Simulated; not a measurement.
# C2Li2Be2, a composed functional: a self-consistent calculation at fixed positions

Program: an electronic-structure code (development build), plane waves with its own PAW datasets. The cell is a known structure type with other elements put in, at an estimated volume. It was generated, and needn't be a real material.

## Input

Lengths are in Å, energies in eV and positions fractional. Keys for the starting density, mixing and convergence are left out.

```yaml
crystal:
  lattice:
    - [3.311519, 0.0, 0.0]
    - [0.0, 3.311519, 0.0]
    - [0.0, 0.0, 5.493287]
  atoms:
    - { symbol: C, position: [0.0, 0.5, 0.7783] }
    - { symbol: C, position: [0.5, 0.0, 0.2217] }
    - { symbol: Li, position: [0.0, 0.5, 0.353] }
    - { symbol: Li, position: [0.5, 0.0, 0.647] }
    - { symbol: Be, position: [0.0, 0.0, 0.0] }
    - { symbol: Be, position: [0.5, 0.5, 0.0] }
kpoints:
  mp_grid: { grid: [5, 5, 4], shift: [0.0, 0.0, 0.5] }
magnetization:
  spin_polarized: false
scf:
  occupations: { method: gaussian, width: 0.0422 }
  lower_state_search: "off"
hamiltonian:
  pseudopotentials: { kind: paw }
  xc: { exchange: slater, correlation: none }
basis:
  ecutwfc: 420
```

## Result

- Free energy: -1018.9020 eV per cell, -169.8170 eV per atom (its zero depends on the PAW datasets)
- Energy extrapolated to zero smearing: -1018.8988 eV per cell
- Valence electrons: 18
- k-points at the start of the run: 12
- Spin: not polarised

Electrons near each atom are the smooth valence density's integral over a sphere (radii in Å: C 1.06, Li 1.40, Be 1.31). The spheres may overlap, only waves up to 11 Å⁻¹ are summed, and the values aren't ionic charges.

| Atom | Electrons |
|---|---|
| C 1 | 3.46 |
| C 2 | 3.46 |
| Li 3 | 2.91 |
| Li 4 | 2.91 |
| Be 5 | 2.26 |
| Be 6 | 2.26 |

Long-wave Fourier components of the smooth valence density, as its integral over the cell times exp(-iG·r), in electrons:

| h k l | d, Å | Re | Im |
|---|---|---|---|
| 0 0 1 | 5.493 | 0.93 | 0.00 |
| 0 1 1 | 2.836 | 0.00 | -1.38 |
| 0 1 -1 | 2.836 | 0.00 | 1.38 |
| 1 0 1 | 2.836 | 0.00 | 1.38 |
| 1 0 -1 | 2.836 | 0.00 | -1.38 |
| 0 0 2 | 2.747 | -4.06 | 0.00 |
| 1 1 0 | 2.342 | -5.93 | 0.00 |
| 1 -1 0 | 2.342 | -5.93 | 0.00 |
| 1 1 1 | 2.154 | 1.65 | 0.00 |
| 1 1 -1 | 2.154 | 1.65 | 0.00 |
| 1 -1 1 | 2.154 | 1.65 | 0.00 |
| 1 -1 -1 | 2.154 | 1.65 | 0.00 |
| 0 1 2 | 2.114 | 0.00 | -3.85 |
| 0 1 -2 | 2.114 | 0.00 | 3.85 |

This state isn't known to be the ground state.
